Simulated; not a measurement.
# Bi4Se6, r2SCAN: a self-consistent calculation at fixed positions

Program: an electronic-structure code (development build), plane waves with its own PAW datasets. The cell is a known structure type with other elements put in, at an estimated volume. It was generated, and needn't be a real material.

## Input

Lengths are in Å, energies in eV and positions fractional. Keys for the starting density, mixing and convergence are left out.

```yaml
crystal:
  lattice:
    - [0.0, 3.992699, 0.0]
    - [7.124364, -1.99635, 0.0]
    - [0.87884, 0.0, -9.77019]
  atoms:
    - { symbol: Bi, position: [0.61211, 0.22422, 0.55831] }
    - { symbol: Bi, position: [0.38789, 0.77578, 0.44169] }
    - { symbol: Bi, position: [0.20338, 0.40676, 0.85871] }
    - { symbol: Bi, position: [0.79662, 0.59324, 0.14129] }
    - { symbol: Se, position: [0.02929, 0.05858, 0.71286] }
    - { symbol: Se, position: [0.97071, 0.94142, 0.28714] }
    - { symbol: Se, position: [0.77848, 0.55696, 0.66021] }
    - { symbol: Se, position: [0.22152, 0.44304, 0.33979] }
    - { symbol: Se, position: [0.37395, 0.7479, 0.9647] }
    - { symbol: Se, position: [0.62605, 0.2521, 0.0353] }
kpoints:
  mp_grid: { grid: [5, 3, 2], shift: [0.0, 0.0, 0.0] }
magnetization:
  spin_polarized: false
scf:
  occupations: { method: fermi_dirac }
  lower_state_search: "off"
hamiltonian:
  pseudopotentials: { kind: paw }
  xc: r2scan
basis:
  ecutwfc: 500
```

## Result

- Free energy: -82516.2887 eV per cell, -8251.6289 eV per atom (its zero depends on the PAW datasets)
- Energy extrapolated to zero smearing: -82516.2883 eV per cell
- Valence electrons: 156
- k-points at the start of the run: 16
- Spin: not polarised

Electrons near each atom are the smooth valence density's integral over a sphere (radii in Å: Bi 1.40, Se 1.40). The spheres may overlap, only waves up to 11 Å⁻¹ are summed, and the values aren't ionic charges.

| Atom | Electrons |
|---|---|
| Bi 1 | 12.77 |
| Bi 2 | 12.77 |
| Bi 3 | 12.73 |
| Bi 4 | 12.73 |
| Se 5 | 15.01 |
| Se 6 | 15.01 |
| Se 7 | 15.05 |
| Se 8 | 15.05 |
| Se 9 | 15.01 |
| Se 10 | 15.01 |

Long-wave Fourier components of the smooth valence density, as its integral over the cell times exp(-iG·r), in electrons:

| h k l | d, Å | Re | Im |
|---|---|---|---|
| 0 0 1 | 9.770 | -1.90 | 0.00 |
| 0 1 0 | 7.096 | -17.9 | 0.00 |
| 0 1 1 | 6.003 | 5.66 | 0.00 |
| 0 1 -1 | 5.511 | -22.4 | 0.00 |
| 0 0 2 | 4.885 | 0.84 | 0.00 |
| 0 1 2 | 4.204 | -15.0 | 0.00 |
| 0 1 -2 | 3.865 | 3.79 | 0.00 |
| 1 0 0 | 3.844 | 2.25 | 0.00 |
| 1 -1 0 | 3.844 | 2.25 | 0.00 |
| 1 -1 -1 | 3.607 | -10.3 | 0.00 |
| 1 0 1 | 3.607 | -10.3 | 0.00 |
| 0 2 0 | 3.548 | 1.67 | 0.00 |
| 1 0 -1 | 3.547 | -5.34 | 0.00 |
| 1 -1 1 | 3.547 | -5.34 | 0.00 |

This state isn't known to be the ground state.
